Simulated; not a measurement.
# In4Ho8, PBE: a self-consistent calculation at fixed positions

Program: an electronic-structure code (development build), plane waves with its own PAW datasets. The cell matches entry 1541159 of the Crystallography Open Database, at 1.034 times its volume per atom.

## Input

Lengths are in Å, energies in eV and positions fractional. Keys for the starting density, mixing and convergence are left out.

```yaml
crystal:
  lattice:
    - [5.35972724, 0.0, 0.0]
    - [-5.35972724, 9.28331052, 0.0]
    - [0.0, 0.0, 6.70269286]
  atoms:
    - { symbol: In, position: [0.3333, 0.33335, 0.25] }
    - { symbol: In, position: [0.3333, 0.83335, 0.25] }
    - { symbol: In, position: [0.6666, 0.16665, 0.75] }
    - { symbol: In, position: [0.6666, 0.66665, 0.75] }
    - { symbol: Ho, position: [0.0, 0.0, 0.0], spin: 4.0 }
    - { symbol: Ho, position: [0.0, 0.5, 0.0], spin: -4.0 }
    - { symbol: Ho, position: [0.0, 0.0, 0.5], spin: 4.0 }
    - { symbol: Ho, position: [0.0, 0.5, 0.5], spin: -4.0 }
    - { symbol: Ho, position: [0.3333, 0.33335, 0.75], spin: 4.0 }
    - { symbol: Ho, position: [0.3333, 0.83335, 0.75], spin: -4.0 }
    - { symbol: Ho, position: [0.6666, 0.16665, 0.25], spin: 4.0 }
    - { symbol: Ho, position: [0.6666, 0.66665, 0.25], spin: -4.0 }
kpoints:
  mp_grid: { grid: [4, 2, 3], shift: [0.0, 0.5, 0.5] }
magnetization:
  spin_polarized: true
scf:
  occupations: { method: fermi_dirac }
hamiltonian:
  pseudopotentials: { kind: paw }
  xc: pbe
basis:
  ecutwfc: 420
```

## Result

- Free energy: -112950.8661 eV per cell, -9412.5722 eV per atom (its zero depends on the PAW datasets)
- Energy extrapolated to zero smearing: -112950.3661 eV per cell
- Valence electrons: 220
- k-points at the start of the run: 12 (the crystal's symmetry wasn't imposed)
- Spin: collinear

Electrons near each atom are the smooth valence density's integral over a sphere (radii in Å: In 1.40, Ho 1.40). The spheres may overlap, only waves up to 11 Å⁻¹ are summed, and the values aren't ionic charges. The spin moments are the program's own, from other spheres that don't overlap.

| Atom | Electrons | Spin moment, μB |
|---|---|---|
| In 1 | 11.59 | 0.00 |
| In 2 | 11.59 | 0.00 |
| In 3 | 11.59 | -0.01 |
| In 4 | 11.59 | 0.01 |
| Ho 5 | 18.87 | 3.50 |
| Ho 6 | 18.87 | -3.50 |
| Ho 7 | 18.87 | 3.50 |
| Ho 8 | 18.87 | -3.50 |
| Ho 9 | 18.89 | 3.55 |
| Ho 10 | 18.89 | -3.55 |
| Ho 11 | 18.89 | 3.55 |
| Ho 12 | 18.89 | -3.55 |

Long-wave Fourier components of the smooth valence density, as its integral over the cell times exp(-iG·r), in electrons:

| h k l | d, Å | Re | Im |
|---|---|---|---|
| 1 0 0 | 4.642 | 13.5 | -0.02 |
| 1 -2 0 | 4.642 | 13.5 | -0.02 |
| 0 2 0 | 4.642 | 13.5 | 0.00 |
| 1 0 1 | 3.816 | 22.1 | 0.00 |
| 1 0 -1 | 3.816 | -22.1 | -0.01 |
| 1 -2 1 | 3.816 | -22.1 | -0.01 |
| 1 -2 -1 | 3.816 | 22.1 | 0.01 |
| 0 2 1 | 3.816 | -22.1 | 0.00 |
| 0 2 -1 | 3.816 | 22.1 | 0.00 |
| 0 0 2 | 3.351 | -33.4 | 0.00 |
| 1 0 2 | 2.717 | 89.1 | 0.01 |
| 1 0 -2 | 2.717 | 89.1 | 0.01 |
| 1 -2 2 | 2.717 | 89.1 | 0.01 |
| 1 -2 -2 | 2.717 | 89.1 | 0.02 |

This state isn't known to be the ground state. An open f shell has many self-consistent states, and a run often ends in a higher one.
